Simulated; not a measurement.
# SiP, a composed functional: a self-consistent calculation at fixed positions

Program: an electronic-structure code (development build), plane waves with its own PAW datasets. The cell is a known structure type with other elements put in, at an estimated volume. It was generated, and needn't be a real material.

## Input

Lengths are in Å, energies in eV and positions fractional. Keys for the starting density, mixing and convergence are left out.

```yaml
crystal:
  lattice:
    - [0.0, 2.691819, 2.691819]
    - [2.691819, 0.0, 2.691819]
    - [2.691819, 2.691819, 0.0]
  atoms:
    - { symbol: Si, position: [0.0, 0.0, 0.0] }
    - { symbol: P, position: [0.25, 0.25, 0.25] }
kpoints:
  mp_grid: { grid: [4, 4, 4], shift: [0, 0, 0] }
magnetization:
  spin_polarized: false
scf:
  occupations: { method: cold, width: 0.0302 }
hamiltonian:
  pseudopotentials: { kind: paw }
  xc:
    exchange: pbe
    correlation: pbe
    exx: { coeff: 0.409, omega: 0.137 }
basis:
  ecutwfc: 420
```

## Result

The hybrid ran on the mesh above. Its free energy and density were then corrected to a 6×6×6 mesh, by adding the change that a PBE run showed between the two meshes.

- Free energy: -1392.3924 eV per cell, -696.1962 eV per atom (its zero depends on the PAW datasets)
- Valence electrons: 9
- k-points at the start of the run: 8
- Spin: not polarised

Electrons near each atom are the smooth valence density's integral over a sphere (radii in Å: Si 1.40, P 1.39). The spheres may overlap, only waves up to 11 Å⁻¹ are summed, and the values aren't ionic charges.

| Atom | Electrons |
|---|---|
| Si 1 | 3.48 |
| P 2 | 4.73 |

Long-wave Fourier components of the smooth valence density, as the integral over the cell of the density times exp(-iG·r), in electrons:

| h k l | d, Å | Re | Im |
|---|---|---|---|
| 0 0 1 | 3.108 | 1.11 | -1.88 |
| 0 1 0 | 3.108 | 1.11 | -1.88 |
| 1 0 0 | 3.108 | 1.11 | -1.88 |
| 1 1 1 | 3.108 | 1.11 | 1.88 |
| 0 1 1 | 2.692 | -0.63 | 0.00 |
| 1 0 1 | 2.692 | -0.63 | 0.00 |
| 1 1 0 | 2.692 | -0.63 | 0.00 |
| 0 1 -1 | 1.903 | 0.14 | 0.00 |
| 1 0 -1 | 1.903 | 0.14 | 0.00 |
| 1 1 2 | 1.903 | 0.14 | 0.00 |
| 1 2 1 | 1.903 | 0.14 | 0.00 |
| 1 -1 0 | 1.903 | 0.14 | 0.00 |
| 2 1 1 | 1.903 | 0.14 | 0.00 |
| 0 1 2 | 1.623 | -0.23 | -0.19 |

A later search on this cell and these settings reached a state 14 meV per atom lower, so the state above isn't the ground state.
